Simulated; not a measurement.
# As2S8Cu6, r2SCAN: a self-consistent calculation at fixed positions

Program: an electronic-structure code (development build), plane waves with its own PAW datasets. The cell is a known structure type with other elements put in, then strained and with its atoms displaced. It was generated, and needn't be a real material.

## Input

Lengths are in Å, energies in eV and positions fractional. Keys for the starting density, mixing and convergence are left out.

```yaml
crystal:
  lattice:
    - [7.495411, 0.000272, -0.007811]
    - [0.000243, 6.706098, 0.000502]
    - [-0.006576, 0.000473, 6.317551]
  atoms:
    - { symbol: As, position: [0.985794, 0.802213, 0.010749] }
    - { symbol: As, position: [0.496396, 0.176775, 0.462983] }
    - { symbol: S, position: [0.255386, 0.350811, 0.608753] }
    - { symbol: S, position: [0.241739, 0.655535, 0.087672] }
    - { symbol: S, position: [0.730558, 0.372981, 0.631531] }
    - { symbol: S, position: [0.752138, 0.656962, 0.131725] }
    - { symbol: S, position: [0.980441, 0.053245, 0.096541] }
    - { symbol: S, position: [0.471259, 0.919453, 0.606603] }
    - { symbol: Cu, position: [0.222447, 0.310948, 0.979208] }
    - { symbol: Cu, position: [0.279303, 0.706678, 0.458905] }
    - { symbol: Cu, position: [0.749944, 0.285745, 0.991021] }
    - { symbol: Cu, position: [0.722729, 0.691273, 0.459226] }
    - { symbol: S, position: [0.992232, 0.821467, 0.718761] }
    - { symbol: S, position: [0.518162, 0.191291, 0.189928] }
    - { symbol: Cu, position: [0.016171, 0.16957, 0.519016] }
    - { symbol: Cu, position: [0.498464, 0.865326, 0.991171] }
kpoints:
  mp_grid: { grid: [3, 3, 3], shift: [0.0, 0.5, 0.5] }
magnetization:
  spin_polarized: false
scf:
  occupations: { method: fermi_dirac }
  lower_state_search: "off"
hamiltonian:
  pseudopotentials: { kind: paw }
  xc: r2scan
basis:
  ecutwfc: 500
```

## Result

- Free energy: -56756.8035 eV per cell, -3547.3002 eV per atom (its zero depends on the PAW datasets)
- Energy extrapolated to zero smearing: -56756.8028 eV per cell
- Valence electrons: 192
- k-points at the start of the run: 14
- Spin: not polarised

Electrons near each atom are the smooth valence density's integral over a sphere (radii in Å: As 1.40, S 1.32, Cu 1.40). The spheres may overlap, only waves up to 11 Å⁻¹ are summed, and the values aren't ionic charges.

| Atom | Electrons |
|---|---|
| As 1 | 15.89 |
| As 2 | 15.41 |
| S 3 | 5.39 |
| S 4 | 5.44 |
| S 5 | 5.30 |
| S 6 | 5.60 |
| S 7 | 6.19 |
| S 8 | 5.75 |
| Cu 9 | 18.25 |
| Cu 10 | 18.39 |
| Cu 11 | 18.48 |
| Cu 12 | 18.54 |
| S 13 | 5.88 |
| S 14 | 6.38 |
| Cu 15 | 18.27 |
| Cu 16 | 18.27 |

Long-wave Fourier components of the smooth valence density, as its integral over the cell times exp(-iG·r), in electrons:

| h k l | d, Å | Re | Im |
|---|---|---|---|
| 1 0 0 | 7.495 | -3.75 | -0.26 |
| 0 1 0 | 6.706 | 9.98 | -0.31 |
| 0 0 1 | 6.317 | 2.75 | -5.42 |
| 1 1 0 | 4.998 | -3.58 | -7.75 |
| 1 -1 0 | 4.998 | -1.99 | 7.52 |
| 1 0 -1 | 4.835 | 1.68 | -3.44 |
| 1 0 1 | 4.826 | 7.62 | 11.7 |
| 0 1 1 | 4.599 | 12.7 | -6.61 |
| 0 1 -1 | 4.598 | -6.73 | -9.28 |
| 1 -1 -1 | 3.922 | -6.16 | -1.00 |
| 1 1 -1 | 3.922 | -9.99 | 13.3 |
| 1 1 1 | 3.917 | -1.22 | 11.5 |
| 1 -1 1 | 3.917 | -15.3 | 0.76 |
| 2 0 0 | 3.748 | -7.29 | -4.66 |

This state isn't known to be the ground state.
